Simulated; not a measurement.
# Pd3Os, HSE06: a self-consistent calculation at fixed positions

Program: an electronic-structure code (development build), plane waves with its own PAW datasets. The cell is a known structure type with other elements put in, then strained and with its atoms displaced. It was generated, and needn't be a real material.

## Input

Lengths are in Å, energies in eV and positions fractional. Keys for the starting density, mixing and convergence are left out.

```yaml
crystal:
  lattice:
    - [3.872994, 0.008812, 0.084137]
    - [0.008812, 3.863618, -0.037406]
    - [0.084137, -0.037406, 3.912225]
  atoms:
    - { symbol: Pd, position: [0.02151, 0.503157, 0.531329] }
    - { symbol: Pd, position: [0.490717, 0.109088, 0.488628] }
    - { symbol: Pd, position: [0.527692, 0.573309, 0.974229] }
    - { symbol: Os, position: [0.005184, 0.083795, 0.900913] }
kpoints:
  mp_grid: { grid: [3, 3, 3], shift: [0, 0, 0] }
magnetization:
  spin_polarized: false
scf:
  occupations: { method: fermi_dirac }
hamiltonian:
  pseudopotentials: { kind: paw }
  xc: hse06
basis:
  ecutwfc: 420
```

## Result

The hybrid ran on the mesh above. Its free energy and density were then corrected to a 5×5×5 mesh, by adding the change that a PBE run showed between the two meshes.

- Free energy: -32307.9452 eV per cell, -8076.9863 eV per atom (its zero depends on the PAW datasets)
- Valence electrons: 70
- k-points at the start of the run: 14
- Spin: not polarised

Electrons near each atom are the smooth valence density's integral over a sphere (radii in Å: Pd 1.40, Os 1.40). The spheres may overlap, only waves up to 11 Å⁻¹ are summed, and the values aren't ionic charges.

| Atom | Electrons |
|---|---|
| Pd 1 | 17.96 |
| Pd 2 | 17.74 |
| Pd 3 | 17.56 |
| Os 4 | 15.09 |

Long-wave Fourier components of the smooth valence density, as its integral over the cell times exp(-iG·r), in electrons:

| h k l | d, Å | Re | Im |
|---|---|---|---|
| 0 0 1 | 3.909 | -4.50 | 10.5 |
| 1 0 0 | 3.870 | -2.51 | -0.64 |
| 0 1 0 | 3.863 | -5.71 | -7.94 |
| 1 0 1 | 2.812 | -3.54 | 9.87 |
| 0 1 -1 | 2.775 | -2.69 | 8.18 |
| 1 1 0 | 2.741 | -3.77 | -2.84 |
| 1 -1 0 | 2.727 | -1.09 | 0.88 |
| 0 1 1 | 2.721 | -0.53 | 7.82 |
| 1 0 -1 | 2.693 | -3.65 | -2.21 |
| 1 -1 1 | 2.284 | 25.3 | 13.3 |
| 1 1 1 | 2.262 | 29.6 | -11.2 |
| 1 1 -1 | 2.227 | 23.5 | -17.0 |
| 1 -1 -1 | 2.192 | 29.1 | 6.21 |
| 0 0 2 | 1.954 | 21.9 | 5.15 |

This state isn't known to be the ground state.
